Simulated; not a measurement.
# O7P2Br2Sn4, r2SCAN: a self-consistent calculation at fixed positions

Program: an electronic-structure code (development build), plane waves with its own PAW datasets. The cell is a crystal's, with a point defect. It was generated, and needn't be a real material.

## Input

Lengths are in Å, energies in eV and positions fractional. Keys for the starting density, mixing and convergence are left out.

```yaml
crystal:
  lattice:
    - [-13.412417, -0.13592, 0.131007]
    - [-0.04593, -0.046786, 4.754311]
    - [0.020631, 4.320065, 2.334352]
  atoms:
    - { symbol: O, position: [0.164697, 0.888075, 0.392134] }
    - { symbol: O, position: [0.655711, 0.251869, 0.605994] }
    - { symbol: O, position: [0.346972, 0.879596, 0.427484] }
    - { symbol: O, position: [0.761269, 0.948371, 0.10346] }
    - { symbol: O, position: [0.250612, 0.006097, 0.928228] }
    - { symbol: P, position: [0.74431, 0.035758, 0.711233] }
    - { symbol: P, position: [0.25906, 0.78607, 0.279889] }
    - { symbol: Br, position: [0.009442, 0.464651, 0.003981] }
    - { symbol: Br, position: [0.502909, 0.503956, 0.031984] }
    - { symbol: O, position: [0.744931, 0.731745, 0.645783] }
    - { symbol: O, position: [0.240378, 0.457412, 0.368852] }
    - { symbol: Sn, position: [0.870979, 0.836433, 0.34553] }
    - { symbol: Sn, position: [0.119221, 0.188654, 0.58997] }
    - { symbol: Sn, position: [0.630824, 0.76641, 0.390722] }
    - { symbol: Sn, position: [0.370176, 0.175957, 0.607666] }
kpoints:
  mp_grid: { grid: [2, 4, 4], shift: [0.5, 0.0, 0.0] }
magnetization:
  spin_polarized: false
scf:
  occupations: { method: fermi_dirac, width: 0.0662 }
  lower_state_search: "off"
hamiltonian:
  pseudopotentials: { kind: paw }
  xc: r2scan
basis:
  ecutwfc: 500
```

## Result

- Free energy: -35238.9105 eV per cell, -2349.2607 eV per atom (its zero depends on the PAW datasets)
- Energy extrapolated to zero smearing: -35238.9105 eV per cell
- Valence electrons: 122
- k-points at the start of the run: 16
- Spin: not polarised

Electrons near each atom are the smooth valence density's integral over a sphere (radii in Å: O 0.95, P 1.39, Br 1.40, Sn 1.40). The spheres may overlap, only waves up to 11 Å⁻¹ are summed, and the values aren't ionic charges.

| Atom | Electrons |
|---|---|
| O 1 | 5.96 |
| O 2 | 5.97 |
| O 3 | 5.95 |
| O 4 | 5.96 |
| O 5 | 5.97 |
| P 6 | 7.44 |
| P 7 | 10.19 |
| Br 8 | 6.10 |
| Br 9 | 6.10 |
| O 10 | 5.99 |
| O 11 | 6.13 |
| Sn 12 | 12.61 |
| Sn 13 | 12.20 |
| Sn 14 | 12.44 |
| Sn 15 | 12.33 |

Long-wave Fourier components of the smooth valence density, as its integral over the cell times exp(-iG·r), in electrons:

| h k l | d, Å | Re | Im |
|---|---|---|---|
| 1 0 0 | 13.409 | -2.82 | -4.68 |
| 2 0 0 | 6.704 | -26.3 | -5.86 |
| 3 0 0 | 4.470 | 5.67 | -2.55 |
| 0 0 1 | 4.342 | -33.5 | -6.94 |
| 0 1 0 | 4.204 | 21.3 | 8.21 |
| 1 0 -1 | 4.155 | -0.35 | 8.50 |
| 0 1 1 | 4.136 | 16.1 | -0.79 |
| 1 0 1 | 4.107 | 7.53 | 1.31 |
| 1 1 0 | 4.042 | -18.7 | -1.86 |
| 1 -1 0 | 3.981 | 23.4 | -1.42 |
| 1 1 1 | 3.960 | 20.5 | -2.47 |
| 1 -1 -1 | 3.944 | -24.2 | 4.74 |
| 2 0 -1 | 3.678 | 8.71 | 4.37 |
| 2 0 1 | 3.612 | 15.3 | 7.15 |

This state isn't known to be the ground state.
